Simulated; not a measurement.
# ZnFeSb, r2SCAN0: a self-consistent calculation at fixed positions

Program: an electronic-structure code (development build), plane waves with its own PAW datasets. The cell is strained, with displaced atoms. It was generated, and needn't be a real material.

## Input

Lengths are in Å, energies in eV and positions fractional. Keys for the starting density, mixing and convergence are left out.

```yaml
crystal:
  lattice:
    - [0.060721, 2.820838, 2.821572]
    - [2.826605, 0.068842, 2.813452]
    - [2.829774, 2.815887, 0.065672]
  atoms:
    - { symbol: Zn, position: [0.766271, 0.728686, 0.735695], spin: 0.0 }
    - { symbol: Fe, position: [0.225981, 0.239713, 0.282574], spin: 4.0 }
    - { symbol: Sb, position: [0.010913, 0.967094, 0.006412], spin: 0.0 }
kpoints:
  mp_grid: { grid: [6, 6, 6], shift: [0, 0, 0] }
magnetization:
  spin_polarized: true
scf:
  occupations: { method: fermi_dirac }
hamiltonian:
  pseudopotentials: { kind: paw }
  xc: r2scan0
basis:
  ecutwfc: 500
```

## Result

- Free energy: -14303.4898 eV per cell, -4767.8299 eV per atom (its zero depends on the PAW datasets)
- Energy extrapolated to zero smearing: -14303.4872 eV per cell
- Valence electrons: 43
- k-points at the start of the run: 112
- Spin: collinear
- Total spin moment of the cell: about 2.8 μB

Electrons near each atom are the smooth valence density's integral over a sphere (radii in Å: Zn 1.40, Fe 1.40, Sb 1.40). The spheres may overlap, only waves up to 11 Å⁻¹ are summed, and the values aren't ionic charges. The spin moments are the program's own, from other spheres that don't overlap.

| Atom | Electrons | Spin moment, μB |
|---|---|---|
| Zn 1 | 12.03 | 0.00 |
| Fe 2 | 16.13 | 2.61 |
| Sb 3 | 14.02 | 0.03 |

Long-wave Fourier components of the smooth valence density, as its integral over the cell times exp(-iG·r), in electrons:

| h k l | d, Å | Re | Im |
|---|---|---|---|
| 1 1 1 | 3.295 | 10.5 | 4.20 |
| 1 0 0 | 3.201 | 12.1 | -3.70 |
| 0 0 1 | 3.194 | 6.14 | -3.30 |
| 0 1 0 | 3.189 | 8.76 | -1.26 |
| 0 1 1 | 2.797 | -10.6 | 1.12 |
| 1 1 0 | 2.784 | -10.5 | -1.49 |
| 1 0 1 | 2.783 | -10.7 | -0.26 |
| 1 1 2 | 1.995 | 20.3 | 0.02 |
| 2 1 1 | 1.994 | 20.6 | 1.66 |
| 1 2 1 | 1.993 | 20.1 | 3.98 |
| 1 0 -1 | 1.953 | 19.6 | 1.53 |
| 1 -1 0 | 1.951 | 19.7 | -2.29 |
| 0 1 -1 | 1.943 | 19.6 | 3.82 |
| 1 2 2 | 1.709 | 1.70 | -0.63 |

This state isn't known to be the ground state.
